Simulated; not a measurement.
# MnSe, r2SCAN: a self-consistent calculation at fixed positions

Program: an electronic-structure code (development build), plane waves with its own PAW datasets. The cell matches entry 1010116 of the Crystallography Open Database, at 0.991 times its volume per atom.

## Input

Lengths are in Å, energies in eV and positions fractional. Keys for the starting density, mixing and convergence are left out.

```yaml
crystal:
  lattice:
    - [0.0, 2.71200127, 2.71200127]
    - [2.71200127, 0.0, 2.71200127]
    - [2.71200127, 2.71200127, 0.0]
  atoms:
    - { symbol: Mn, position: [0.0, 0.0, 0.0] }
    - { symbol: Se, position: [0.5, 0.5, 0.5] }
kpoints:
  mp_grid: { grid: [6, 6, 6], shift: [0.0, 0.0, 0.0] }
magnetization:
  spin_polarized: false
scf:
  occupations: { method: fermi_dirac }
  lower_state_search: "off"
hamiltonian:
  pseudopotentials: { kind: paw }
  xc: r2scan
basis:
  ecutwfc: 500
```

## Result

- Free energy: -9380.4182 eV per cell, -4690.2091 eV per atom (its zero depends on the PAW datasets)
- Energy extrapolated to zero smearing: -9380.3070 eV per cell
- Valence electrons: 31
- k-points at the start of the run: 16
- Spin: not polarised

Electrons near each atom are the smooth valence density's integral over a sphere (radii in Å: Mn 1.40, Se 1.40). The spheres may overlap, only waves up to 11 Å⁻¹ are summed, and the values aren't ionic charges.

| Atom | Electrons |
|---|---|
| Mn 1 | 14.04 |
| Se 2 | 15.06 |

Long-wave Fourier components of the smooth valence density, as its integral over the cell times exp(-iG·r), in electrons:

| h k l | d, Å | Re | Im |
|---|---|---|---|
| 0 0 1 | 3.131 | -0.55 | 0.00 |
| 0 1 0 | 3.131 | -0.55 | 0.00 |
| 1 0 0 | 3.131 | -0.55 | 0.00 |
| 1 1 1 | 3.131 | -0.55 | 0.00 |
| 0 1 1 | 2.712 | 19.8 | 0.00 |
| 1 0 1 | 2.712 | 19.8 | 0.00 |
| 1 1 0 | 2.712 | 19.8 | 0.00 |
| 1 2 1 | 1.918 | 14.7 | 0.00 |
| 2 1 1 | 1.918 | 14.7 | 0.00 |
| 0 1 -1 | 1.918 | 14.7 | 0.00 |
| 1 0 -1 | 1.918 | 14.7 | 0.00 |
| 1 1 2 | 1.918 | 14.7 | 0.00 |
| 1 -1 0 | 1.918 | 14.7 | 0.00 |
| 1 1 -1 | 1.635 | -0.23 | 0.00 |

This state isn't known to be the ground state.
